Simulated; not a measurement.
# Cu4S4Fe4O4Hg, r2SCAN: a self-consistent calculation at fixed positions

Program: an electronic-structure code (development build), plane waves with its own PAW datasets. The cell is a crystal's, with a point defect. It was generated, and needn't be a real material.

## Input

Lengths are in Å, energies in eV and positions fractional. Keys for the starting density, mixing and convergence are left out.

```yaml
crystal:
  lattice:
    - [7.877482, 0.058765, -0.034248]
    - [0.029382, 3.888893, 0.029287]
    - [3.900007, 0.09563, 8.797033]
  atoms:
    - { symbol: Cu, position: [0.1403, 0.240162, 0.495918] }
    - { symbol: Cu, position: [0.622689, 0.25119, 0.503628] }
    - { symbol: Cu, position: [0.370071, 0.750009, 0.498514] }
    - { symbol: Cu, position: [0.870491, 0.739815, 0.509239] }
    - { symbol: S, position: [0.450395, 0.235469, 0.345443] }
    - { symbol: S, position: [0.946187, 0.262683, 0.345049] }
    - { symbol: S, position: [0.063662, 0.738658, 0.651212] }
    - { symbol: S, position: [0.546313, 0.741574, 0.658162] }
    - { symbol: Fe, position: [0.130227, 0.743584, 0.994897] }
    - { symbol: Fe, position: [0.619642, 0.739613, 0.00282] }
    - { symbol: Fe, position: [0.376668, 0.251353, 0.995416] }
    - { symbol: Fe, position: [0.889598, 0.254074, 0.984508] }
    - { symbol: O, position: [0.147505, 0.227267, 0.930299] }
    - { symbol: O, position: [0.657932, 0.251407, 0.915944] }
    - { symbol: O, position: [0.352724, 0.751746, 0.081005] }
    - { symbol: O, position: [0.845267, 0.743354, 0.076875] }
    - { symbol: Hg, position: [0.213666, 0.765782, 0.303767] }
kpoints:
  mp_grid: { grid: [3, 5, 2], shift: [0.0, 0.5, 0.0] }
magnetization:
  spin_polarized: false
scf:
  occupations: { method: fermi_dirac }
  lower_state_search: "off"
hamiltonian:
  pseudopotentials: { kind: paw }
  xc: r2scan
basis:
  ecutwfc: 500
```

## Result

- Free energy: -64181.1664 eV per cell, -3775.3627 eV per atom (its zero depends on the PAW datasets)
- Energy extrapolated to zero smearing: -64180.7374 eV per cell
- Valence electrons: 208
- k-points at the start of the run: 16
- Spin: not polarised

Electrons near each atom are the smooth valence density's integral over a sphere (radii in Å: Cu 1.40, S 1.32, Fe 1.40, O 0.95, Hg 1.40). The spheres may overlap, only waves up to 11 Å⁻¹ are summed, and the values aren't ionic charges.

| Atom | Electrons |
|---|---|
| Cu 1 | 18.89 |
| Cu 2 | 18.56 |
| Cu 3 | 18.80 |
| Cu 4 | 18.61 |
| S 5 | 5.42 |
| S 6 | 5.36 |
| S 7 | 5.36 |
| S 8 | 5.29 |
| Fe 9 | 15.57 |
| Fe 10 | 15.60 |
| Fe 11 | 15.54 |
| Fe 12 | 15.60 |
| O 13 | 5.65 |
| O 14 | 5.56 |
| O 15 | 5.75 |
| O 16 | 5.55 |
| Hg 17 | 18.90 |

Long-wave Fourier components of the smooth valence density, as its integral over the cell times exp(-iG·r), in electrons:

| h k l | d, Å | Re | Im |
|---|---|---|---|
| 0 0 1 | 8.813 | -10.5 | -14.8 |
| 1 0 0 | 7.215 | 2.67 | -20.6 |
| 1 0 1 | 7.168 | -17.9 | 3.63 |
| 1 0 -1 | 4.730 | 16.8 | 7.73 |
| 1 0 2 | 4.689 | 8.08 | 13.3 |
| 0 0 2 | 4.407 | 112 | 11.8 |
| 2 0 1 | 3.938 | 7.31 | 14.4 |
| 0 1 0 | 3.888 | -0.38 | 14.7 |
| 2 0 0 | 3.608 | -10.5 | -6.39 |
| 2 0 2 | 3.584 | 11.0 | -3.14 |
| 0 1 1 | 3.578 | 10.6 | -6.22 |
| 0 1 -1 | 3.538 | -13.4 | -3.24 |
| 1 1 1 | 3.447 | -2.82 | -13.9 |
| 1 1 0 | 3.434 | 12.7 | -1.37 |

This state isn't known to be the ground state.
